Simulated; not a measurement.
# K4Ag2Tl2, a composed functional: a self-consistent calculation at fixed positions

Program: an electronic-structure code (development build), plane waves with its own PAW datasets. The cell is a known structure type with other elements put in, then strained and with its atoms displaced. It was generated, and needn't be a real material.

## Input

Lengths are in Å, energies in eV and positions fractional. Keys for the starting density, mixing and convergence are left out.

```yaml
crystal:
  lattice:
    - [5.187245, 4.122545, -0.00901]
    - [5.194555, -4.131751, 0.010555]
    - [-0.000929, 0.014822, -6.256175]
  atoms:
    - { symbol: K, position: [0.675715, 0.994003, 0.759103] }
    - { symbol: K, position: [0.31869, 0.034146, 0.257991] }
    - { symbol: K, position: [0.989668, 0.674967, 0.230332] }
    - { symbol: K, position: [0.030049, 0.323666, 0.751322] }
    - { symbol: Ag, position: [0.501287, 0.496311, 0.009713] }
    - { symbol: Ag, position: [0.483634, 0.496042, 0.499056] }
    - { symbol: Tl, position: [0.236009, 0.754557, 0.752398] }
    - { symbol: Tl, position: [0.765658, 0.234072, 0.251896] }
kpoints:
  mp_grid: { grid: [3, 3, 3], shift: [0.5, 0.0, 0.0] }
magnetization:
  spin_polarized: false
scf:
  occupations: { method: cold, width: 0.07 }
  lower_state_search: "off"
hamiltonian:
  pseudopotentials: { kind: paw }
  xc:
    exchange: { pbe: { weight: 1.0, kappa: 1.237, mu: 0.2297 } }
    correlation: lda
basis:
  ecutwfc: 420
```

## Result

- Free energy: -44708.4874 eV per cell, -5588.5609 eV per atom (its zero depends on the PAW datasets)
- Energy extrapolated to zero smearing: -44708.4879 eV per cell
- Valence electrons: 100
- k-points at the start of the run: 14
- Spin: not polarised

Electrons near each atom are the smooth valence density's integral over a sphere (radii in Å: K 1.40, Ag 1.40, Tl 1.40). The spheres may overlap, only waves up to 11 Å⁻¹ are summed, and the values aren't ionic charges.

| Atom | Electrons |
|---|---|
| K 1 | 7.86 |
| K 2 | 7.86 |
| K 3 | 7.86 |
| K 4 | 7.86 |
| Ag 5 | 18.12 |
| Ag 6 | 18.12 |
| Tl 7 | 11.43 |
| Tl 8 | 11.42 |

Long-wave Fourier components of the smooth valence density, as its integral over the cell times exp(-iG·r), in electrons:

| h k l | d, Å | Re | Im |
|---|---|---|---|
| 0 1 0 | 6.467 | -25.0 | -2.15 |
| 1 0 0 | 6.455 | -24.0 | -2.71 |
| 0 0 1 | 6.256 | 1.04 | -1.10 |
| 1 1 0 | 5.191 | 38.1 | 3.98 |
| 0 1 -1 | 4.505 | 8.86 | 0.51 |
| 1 0 1 | 4.500 | 9.75 | 2.85 |
| 0 1 1 | 4.488 | -9.47 | 1.58 |
| 1 0 -1 | 4.485 | -8.17 | 1.48 |
| 1 -1 0 | 4.127 | 4.15 | 1.30 |
| 1 1 -1 | 3.995 | 0.37 | 0.36 |
| 1 1 1 | 3.994 | -0.91 | -1.41 |
| 1 -1 1 | 3.453 | -19.0 | -3.07 |
| 1 -1 -1 | 3.438 | 18.2 | -0.12 |
| 0 2 0 | 3.233 | 15.8 | -1.65 |

This state isn't known to be the ground state.
